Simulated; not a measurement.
# CH4, Hartree-Fock: a self-consistent calculation at fixed positions

Program: an electronic-structure code (development build), plane waves with its own PAW datasets. The system is an isolated atom, molecule or cluster in a periodic box.

## Input

Lengths are in Å, energies in eV and positions fractional. Keys for the starting density, mixing and convergence are left out.

```yaml
crystal:
  lattice:
    - [13.445763, 0.0, 0.0]
    - [0.0, 13.410437, 0.0]
    - [0.0, 0.0, 13.374385]
  atoms:
    - { symbol: C, position: [0.494775289, 0.503039923, 0.5191512] }
    - { symbol: H, position: [0.510866623, 0.509399985, 0.438534504] }
    - { symbol: H, position: [0.469685887, 0.562644419, 0.551975371] }
    - { symbol: H, position: [0.563793473, 0.478327166, 0.561465496] }
    - { symbol: H, position: [0.436206527, 0.437355581, 0.519350842] }
kpoints:
  mp_grid: { grid: [1, 1, 1], shift: [0, 0, 0] }
magnetization:
  spin_polarized: false
scf:
  occupations: { method: fermi_dirac }
hamiltonian:
  pseudopotentials: { kind: paw }
  xc: hf
basis:
  ecutwfc: 420
```

## Result

- Free energy: -308.2997 eV per cell, -61.6599 eV per atom (its zero depends on the PAW datasets)
- Valence electrons: 8
- k-points at the start of the run: 1
- Spin: not polarised

Electrons near each atom are the smooth valence density's integral over a sphere (radii in Å: C 1.06, H 0.66). The spheres may overlap, only waves up to 11 Å⁻¹ are summed, and the values aren't ionic charges.

| Atom | Electrons |
|---|---|
| C 1 | 4.56 |
| H 2 | 0.87 |
| H 3 | 1.05 |
| H 4 | 0.83 |
| H 5 | 0.79 |

Long-wave Fourier components of the smooth valence density, as its integral over the cell times exp(-iG·r), in electrons:

| h k l | d, Å | Re | Im |
|---|---|---|---|
| 1 0 0 | 13.446 | -7.63 | -0.25 |
| 0 1 0 | 13.410 | -7.65 | -0.01 |
| 0 0 1 | 13.374 | -7.58 | 0.90 |
| 1 1 0 | 9.495 | 7.28 | 0.18 |
| 1 -1 0 | 9.495 | 7.33 | 0.23 |
| 1 0 1 | 9.482 | 7.24 | -0.58 |
| 1 0 -1 | 9.482 | 7.23 | 1.09 |
| 0 1 1 | 9.470 | 7.25 | -0.83 |
| 0 1 -1 | 9.470 | 7.25 | 0.86 |
| 1 1 1 | 7.742 | -6.89 | 0.60 |
| 1 1 -1 | 7.742 | -6.90 | -1.01 |
| 1 -1 1 | 7.742 | -6.96 | 0.54 |
| 1 -1 -1 | 7.742 | -6.95 | -1.00 |
| 2 0 0 | 6.723 | 6.64 | 0.45 |

This state isn't known to be the ground state.
